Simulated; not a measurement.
# Sr2Pd4, a composed functional: a self-consistent calculation at fixed positions

Program: an electronic-structure code (development build), plane waves with its own PAW datasets. The cell is strained, with displaced atoms. It was generated, and needn't be a real material.

## Input

Lengths are in Å, energies in eV and positions fractional. Keys for the starting density, mixing and convergence are left out.

```yaml
crystal:
  lattice:
    - [0.036368, 3.827574, 3.895002]
    - [3.795269, -0.013159, 3.944529]
    - [3.821552, 3.903384, -0.039442]
  atoms:
    - { symbol: Sr, position: [0.964085, 0.020207, 0.975115] }
    - { symbol: Sr, position: [0.252689, 0.252781, 0.242278] }
    - { symbol: Pd, position: [0.703756, 0.64496, 0.598553] }
    - { symbol: Pd, position: [0.082711, 0.640631, 0.6456] }
    - { symbol: Pd, position: [0.634621, 0.590416, 0.160197] }
    - { symbol: Pd, position: [0.551107, 0.153974, 0.638591] }
kpoints:
  mp_grid: { grid: [3, 3, 2], shift: [0, 0, 0] }
magnetization:
  spin_polarized: false
scf:
  occupations: { method: fermi_dirac, width: 0.0491 }
hamiltonian:
  pseudopotentials: { kind: paw }
  xc:
    exchange: pbe
    correlation: pbe
    exx: [{ coeff: 0.344, omega: 1.105 }, { coeff: 0.121 }]
basis:
  ecutwfc: 420
```

## Result

The hybrid ran on the mesh above. Its free energy and density were then corrected to a 4×4×4 mesh, by adding the change that a PBE run showed between the two meshes.

- Free energy: -35000.2791 eV per cell, -5833.3799 eV per atom (its zero depends on the PAW datasets)
- Valence electrons: 92
- k-points at the start of the run: 10
- Spin: not polarised

Electrons near each atom are the smooth valence density's integral over a sphere (radii in Å: Sr 1.40, Pd 1.40). The spheres may overlap, only waves up to 11 Å⁻¹ are summed, and the values aren't ionic charges.

| Atom | Electrons |
|---|---|
| Sr 1 | 8.17 |
| Sr 2 | 8.16 |
| Pd 3 | 17.70 |
| Pd 4 | 17.70 |
| Pd 5 | 17.43 |
| Pd 6 | 17.48 |

Long-wave Fourier components of the smooth valence density, as its integral over the cell times exp(-iG·r), in electrons:

| h k l | d, Å | Re | Im |
|---|---|---|---|
| 0 0 1 | 4.518 | -15.7 | 13.5 |
| 0 1 0 | 4.476 | -16.0 | 11.3 |
| 1 1 1 | 4.459 | -9.01 | -19.6 |
| 1 0 0 | 4.402 | -8.80 | 17.2 |
| 1 1 0 | 3.939 | -12.2 | 2.79 |
| 1 0 1 | 3.871 | 2.24 | 3.07 |
| 0 1 1 | 3.790 | 1.16 | -0.09 |
| 0 1 -1 | 2.793 | 8.78 | -7.90 |
| 1 2 1 | 2.735 | 9.68 | 7.23 |
| 1 1 2 | 2.731 | 8.50 | 8.16 |
| 2 1 1 | 2.730 | 10.2 | 12.7 |
| 1 0 -1 | 2.727 | 5.16 | -6.83 |
| 1 -1 0 | 2.686 | 9.38 | -15.6 |
| 1 1 -1 | 2.380 | 28.5 | -6.09 |

This state isn't known to be the ground state.
